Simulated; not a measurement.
# LuPt3, r2SCAN +U with spin-orbit coupling: a self-consistent calculation at fixed positions

Program: an electronic-structure code (development build), plane waves with its own PAW datasets. The cell is a crystal's, with a point defect. It was generated, and needn't be a real material.

## Input

Lengths are in Å, energies in eV and positions fractional. Keys for the starting density, mixing and convergence are left out.

```yaml
crystal:
  lattice:
    - [3.802367, 0.050637, 0.019834]
    - [0.050637, 3.872579, 0.050647]
    - [0.019834, 0.050647, 3.778825]
  atoms:
    - { symbol: Lu, position: [0.012661, 0.030417, 0.044916] }
    - { symbol: Pt, position: [0.015472, 0.470459, 0.498487] }
    - { symbol: Pt, position: [0.475418, 0.096347, 0.474951] }
    - { symbol: Pt, position: [0.480457, 0.474883, 0.056986] }
kpoints:
  mp_grid: { grid: [5, 5, 5], shift: [0.5, 0.5, 0.5] }
magnetization:
  noncollinear: true
  spin_orbit: true
scf:
  occupations: { method: fermi_dirac, width: 0.0251 }
hamiltonian:
  pseudopotentials: { kind: paw_fr }
  xc: r2scan
  hubbard:
    projectors: all-electron-ortho-atomic
    sites: [{ species: Pt, l: d, u_eff: 5.08 }]
basis:
  ecutwfc: 500
```

## Result

- Free energy: -52244.6221 eV per cell, -13061.1555 eV per atom (its zero depends on the PAW datasets)
- Energy extrapolated to zero smearing: -52244.6206 eV per cell
- Valence electrons: 79
- k-points at the start of the run: 63
- Spin: spinor wavefunctions, with every site's spin moment under 0.01 μB

Electrons near each atom are the smooth valence density's integral over a sphere (radii in Å: Lu 1.40, Pt 1.40). The spheres may overlap, only waves up to 11 Å⁻¹ are summed, and the values aren't ionic charges.

| Atom | Electrons |
|---|---|
| Lu 1 | 23.78 |
| Pt 2 | 18.00 |
| Pt 3 | 18.35 |
| Pt 4 | 18.14 |

Eigenvalues of the Hubbard occupation matrices (spin and orbital together):

- Pt 2 5d: 0.89 0.89 0.90 0.90 0.92 0.92 0.94 0.94 0.94 0.94
- Pt 3 5d: 0.87 0.87 0.90 0.90 0.91 0.91 0.94 0.94 0.95 0.95
- Pt 4 5d: 0.88 0.88 0.90 0.90 0.92 0.92 0.94 0.94 0.95 0.95

Long-wave Fourier components of the smooth valence density, as its integral over the cell times exp(-iG·r), in electrons:

| h k l | d, Å | Re | Im |
|---|---|---|---|
| 0 1 0 | 3.870 | 4.03 | -15.8 |
| 1 0 0 | 3.801 | 6.46 | -6.44 |
| 0 0 1 | 3.778 | 4.90 | -12.1 |
| 1 1 0 | 2.748 | 6.29 | 1.84 |
| 0 1 1 | 2.740 | 5.44 | 0.76 |
| 1 0 1 | 2.693 | 5.01 | 0.44 |
| 1 -1 0 | 2.677 | 9.20 | -2.53 |
| 0 1 -1 | 2.669 | 9.99 | 5.08 |
| 1 0 -1 | 2.666 | 7.08 | -0.27 |
| 1 1 1 | 2.250 | 34.9 | -9.40 |
| 1 -1 -1 | 2.196 | 33.2 | 9.70 |
| 1 1 -1 | 2.196 | 33.4 | 0.95 |
| 1 -1 1 | 2.173 | 31.8 | -1.25 |
| 0 2 0 | 1.935 | 24.7 | -6.09 |

This state isn't known to be the ground state.
